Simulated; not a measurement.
# AlO2Cu, PBE: a self-consistent calculation at fixed positions

Program: an electronic-structure code (development build), plane waves with its own PAW datasets. The cell matches entry 1537362 of the Crystallography Open Database, at 1.038 times its volume per atom.

## Input

Lengths are in Å, energies in eV and positions fractional. Keys for the starting density, mixing and convergence are left out.

```yaml
crystal:
  lattice:
    - [5.96962461, 0.0, 0.0]
    - [5.26596625, 2.81176812, 0.0]
    - [5.26596625, 1.31783311, 2.48381338]
  atoms:
    - { symbol: Al, position: [0.5, 0.5, 0.5] }
    - { symbol: O, position: [0.12, 0.12, 0.12] }
    - { symbol: O, position: [0.88, 0.88, 0.88] }
    - { symbol: Cu, position: [0.0, 0.0, 0.0], spin: 1, spin_axis: [1.0, 0.0, 0.0] }
kpoints:
  mp_grid: { grid: [7, 7, 7], shift: [0.0, 0.0, 0.0] }
magnetization:
  noncollinear: true
  spin_orbit: false
  spin_spiral: { q: [0.2, 0.0, 0.0] }
scf:
  occupations: { method: fermi_dirac }
hamiltonian:
  pseudopotentials: { kind: paw }
  xc: pbe
basis:
  ecutwfc: 420
```

## Result

- Free energy: -8299.9492 eV per cell, -2074.9873 eV per atom (its zero depends on the PAW datasets)
- Energy extrapolated to zero smearing: -8299.9491 eV per cell
- Valence electrons: 34
- k-points at the start of the run: 100
- Spin: spinor wavefunctions, with every site's spin moment under 0.01 μB

Electrons near each atom are the smooth valence density's integral over a sphere (radii in Å: Al 1.40, O 0.95, Cu 1.40). The spheres may overlap, only waves up to 11 Å⁻¹ are summed, and the values aren't ionic charges.

| Atom | Electrons |
|---|---|
| Al 1 | 4.48 |
| O 2 | 5.89 |
| O 3 | 5.89 |
| Cu 4 | 18.35 |

Long-wave Fourier components of the smooth valence density, as its integral over the cell times exp(-iG·r), in electrons:

| h k l | d, Å | Re | Im |
|---|---|---|---|
| 1 1 1 | 5.730 | 8.45 | 0.00 |
| 2 2 2 | 2.865 | 13.0 | 0.00 |
| 1 0 0 | 2.484 | 18.7 | 0.00 |
| 0 0 1 | 2.484 | 18.7 | 0.00 |
| 0 1 0 | 2.484 | 18.7 | 0.00 |
| 0 1 1 | 2.409 | 13.5 | 0.00 |
| 1 1 0 | 2.409 | 13.5 | 0.00 |
| 1 0 1 | 2.409 | 13.5 | 0.00 |
| 2 1 1 | 2.167 | 5.34 | 0.00 |
| 1 1 2 | 2.167 | 5.34 | 0.00 |
| 1 2 1 | 2.167 | 5.34 | 0.00 |
| 1 2 2 | 2.027 | 6.54 | 0.00 |
| 2 1 2 | 2.027 | 6.54 | 0.00 |
| 2 2 1 | 2.027 | 6.54 | 0.00 |

This state isn't known to be the ground state.
